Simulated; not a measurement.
# Li2S2H2PbMnRh2, r2SCAN: a self-consistent calculation at fixed positions

Program: an electronic-structure code (development build), plane waves with its own PAW datasets. The cell is a stack of two films. It was generated, and needn't be a real material.

## Input

Lengths are in Å, energies in eV and positions fractional. Keys for the starting density, mixing and convergence are left out.

```yaml
crystal:
  lattice:
    - [4.246199, 0.04592, 0.05699]
    - [0.008941, 3.921104, 0.039664]
    - [0.128175, 0.090331, 9.212633]
  atoms:
    - { symbol: Li, position: [0.765456, 0.584747, 0.363866] }
    - { symbol: Li, position: [0.784789, 0.567251, 0.064475] }
    - { symbol: S, position: [0.73547, 0.081653, 0.213125] }
    - { symbol: S, position: [0.281283, 0.521291, 0.500226] }
    - { symbol: H, position: [0.291248, 0.210617, 0.500525] }
    - { symbol: H, position: [0.419754, 0.081959, 0.221271] }
    - { symbol: Pb, position: [0.163829, 0.253956, 0.673679] }
    - { symbol: Mn, position: [0.682335, 0.729576, 0.685601] }
    - { symbol: Rh, position: [0.68694, 0.252502, 0.87497] }
    - { symbol: Rh, position: [0.20418, 0.728583, 0.869103] }
kpoints:
  mp_grid: { grid: [4, 5, 2], shift: [0.5, 0.5, 0.0] }
magnetization:
  spin_polarized: false
scf:
  occupations: { method: gaussian, width: 0.0135 }
  lower_state_search: "off"
hamiltonian:
  pseudopotentials: { kind: paw }
  xc: r2scan
basis:
  ecutwfc: 500
```

## Result

- Free energy: -30901.1449 eV per cell, -3090.1145 eV per atom (its zero depends on the PAW datasets)
- Energy extrapolated to zero smearing: -30901.1442 eV per cell
- Valence electrons: 83
- k-points at the start of the run: 20
- Spin: not polarised

Electrons near each atom are the smooth valence density's integral over a sphere (radii in Å: Li 1.40, S 1.32, H 0.66, Pb 1.40, Mn 1.40, Rh 1.40). The spheres may overlap, only waves up to 11 Å⁻¹ are summed, and the values aren't ionic charges.

| Atom | Electrons |
|---|---|
| Li 1 | 2.90 |
| Li 2 | 3.19 |
| S 3 | 5.56 |
| S 4 | 6.37 |
| H 5 | 1.00 |
| H 6 | 0.75 |
| Pb 7 | 12.94 |
| Mn 8 | 14.45 |
| Rh 9 | 16.24 |
| Rh 10 | 16.26 |

Long-wave Fourier components of the smooth valence density, as its integral over the cell times exp(-iG·r), in electrons:

| h k l | d, Å | Re | Im |
|---|---|---|---|
| 0 0 1 | 9.209 | 6.62 | 38.5 |
| 0 0 2 | 4.604 | -14.0 | 8.55 |
| 1 0 0 | 4.245 | -2.68 | 5.75 |
| 0 1 0 | 3.920 | -7.16 | 1.85 |
| 1 0 1 | 3.896 | 3.24 | 4.60 |
| 1 0 -1 | 3.816 | -3.74 | 5.30 |
| 0 1 1 | 3.633 | -1.00 | -5.32 |
| 0 1 -1 | 3.582 | 6.49 | 3.39 |
| 1 0 2 | 3.164 | 3.36 | -7.90 |
| 1 0 -2 | 3.079 | -1.68 | -5.64 |
| 0 0 3 | 3.070 | -2.00 | 9.57 |
| 0 1 2 | 3.014 | -4.56 | -4.29 |
| 0 1 -2 | 2.956 | -5.18 | -0.04 |
| 1 1 0 | 2.898 | 2.68 | 0.96 |

This state isn't known to be the ground state.
